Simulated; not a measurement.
# HCe, a composed functional: a self-consistent calculation at fixed positions

Program: an electronic-structure code (development build), plane waves with its own PAW datasets. The cell is a known structure type with other elements put in, at an estimated volume. It was generated, and needn't be a real material.

## Input

Lengths are in Å, energies in eV and positions fractional. Keys for the starting density, mixing and convergence are left out.

```yaml
crystal:
  lattice:
    - [3.374014, 0.0, 0.0]
    - [0.0, 3.374014, 0.0]
    - [0.0, 0.0, 3.374014]
  atoms:
    - { symbol: H, position: [0.0, 0.0, 0.0] }
    - { symbol: Ce, position: [0.5, 0.5, 0.5] }
kpoints:
  mp_grid: { grid: [5, 5, 5], shift: [0.0, 0.0, 0.0] }
magnetization:
  spin_polarized: false
scf:
  occupations: { method: fermi_dirac }
  lower_state_search: "off"
hamiltonian:
  pseudopotentials: { kind: paw }
  xc: { exchange: { b88: 0.56, rpbe: 0.44 }, correlation: lda }
basis:
  ecutwfc: 420
```

## Result

- Free energy: -6676.1636 eV per cell, -3338.0818 eV per atom (its zero depends on the PAW datasets)
- Energy extrapolated to zero smearing: -6676.0390 eV per cell
- Valence electrons: 13
- k-points at the start of the run: 10
- Spin: not polarised

Electrons near each atom are the smooth valence density's integral over a sphere (radii in Å: H 0.66, Ce 1.40). The spheres may overlap, only waves up to 11 Å⁻¹ are summed, and the values aren't ionic charges.

| Atom | Electrons |
|---|---|
| H 1 | 0.60 |
| Ce 2 | 9.50 |

Long-wave Fourier components of the smooth valence density, as its integral over the cell times exp(-iG·r), in electrons:

| h k l | d, Å | Re | Im |
|---|---|---|---|
| 0 0 1 | 3.374 | -4.73 | 0.00 |
| 0 1 0 | 3.374 | -4.73 | 0.00 |
| 1 0 0 | 3.374 | -4.73 | 0.00 |
| 0 1 1 | 2.386 | 3.44 | 0.00 |
| 0 1 -1 | 2.386 | 3.44 | 0.00 |
| 1 0 1 | 2.386 | 3.44 | 0.00 |
| 1 0 -1 | 2.386 | 3.44 | 0.00 |
| 1 1 0 | 2.386 | 3.44 | 0.00 |
| 1 -1 0 | 2.386 | 3.44 | 0.00 |
| 1 1 1 | 1.948 | -0.93 | 0.00 |
| 1 1 -1 | 1.948 | -0.93 | 0.00 |
| 1 -1 1 | 1.948 | -0.93 | 0.00 |
| 1 -1 -1 | 1.948 | -0.93 | 0.00 |
| 0 0 2 | 1.687 | 0.86 | 0.00 |

This state isn't known to be the ground state.
